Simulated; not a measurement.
# Sb2H2I2, BLYP: a self-consistent calculation at fixed positions

Program: an electronic-structure code (development build), plane waves with its own PAW datasets. The cell is a known structure type with other elements put in, at an estimated volume. It was generated, and needn't be a real material.

## Input

Lengths are in Å, energies in eV and positions fractional. Keys for the starting density, mixing and convergence are left out.

```yaml
crystal:
  lattice:
    - [6.907461, 0.0, 0.0]
    - [0.373313, 5.443025, 3.587354]
    - [-1.075046, -0.926823, 3.587354]
  atoms:
    - { symbol: Sb, position: [0.75337, 0.51507, 0.61913] }
    - { symbol: Sb, position: [0.24663, 0.48493, 0.38087] }
    - { symbol: H, position: [0.09445, 0.25352, 0.92048] }
    - { symbol: H, position: [0.90555, 0.74648, 0.07952] }
    - { symbol: I, position: [0.63647, 0.20036, 0.21804] }
    - { symbol: I, position: [0.36353, 0.79964, 0.78196] }
kpoints:
  mp_grid: { grid: [3, 3, 5], shift: [0.5, 0.0, 0.5] }
magnetization:
  spin_polarized: false
scf:
  occupations: { method: fermi_dirac }
  lower_state_search: "off"
hamiltonian:
  pseudopotentials: { kind: paw }
  xc: blyp
basis:
  ecutwfc: 420
```

## Result

- Free energy: -28091.2492 eV per cell, -4681.8749 eV per atom (its zero depends on the PAW datasets)
- Energy extrapolated to zero smearing: -28091.1983 eV per cell
- Valence electrons: 66
- k-points at the start of the run: 23
- Spin: not polarised

Electrons near each atom are the smooth valence density's integral over a sphere (radii in Å: Sb 1.40, H 0.66, I 1.40). The spheres may overlap, only waves up to 11 Å⁻¹ are summed, and the values aren't ionic charges.

| Atom | Electrons |
|---|---|
| Sb 1 | 12.87 |
| Sb 2 | 12.87 |
| H 3 | 0.53 |
| H 4 | 0.53 |
| I 5 | 15.10 |
| I 6 | 15.10 |

Long-wave Fourier components of the smooth valence density, as its integral over the cell times exp(-iG·r), in electrons:

| h k l | d, Å | Re | Im |
|---|---|---|---|
| 1 0 0 | 6.557 | -17.4 | 0.00 |
| 0 1 0 | 6.167 | -16.5 | 0.00 |
| 1 1 0 | 4.877 | 10.4 | 0.00 |
| 1 -1 0 | 4.186 | -20.7 | 0.00 |
| 1 0 -1 | 3.588 | -6.09 | 0.00 |
| 0 1 1 | 3.587 | -6.07 | 0.00 |
| 0 0 1 | 3.505 | -8.61 | 0.00 |
| 1 -1 -1 | 3.502 | -8.60 | 0.00 |
| 2 0 0 | 3.279 | -21.3 | 0.00 |
| 2 1 0 | 3.096 | -3.99 | 0.00 |
| 0 2 0 | 3.084 | -0.55 | 0.00 |
| 1 2 0 | 2.969 | 22.1 | 0.00 |
| 1 1 1 | 2.882 | 31.1 | 0.00 |
| 2 0 -1 | 2.881 | 31.1 | 0.00 |

This state isn't known to be the ground state.
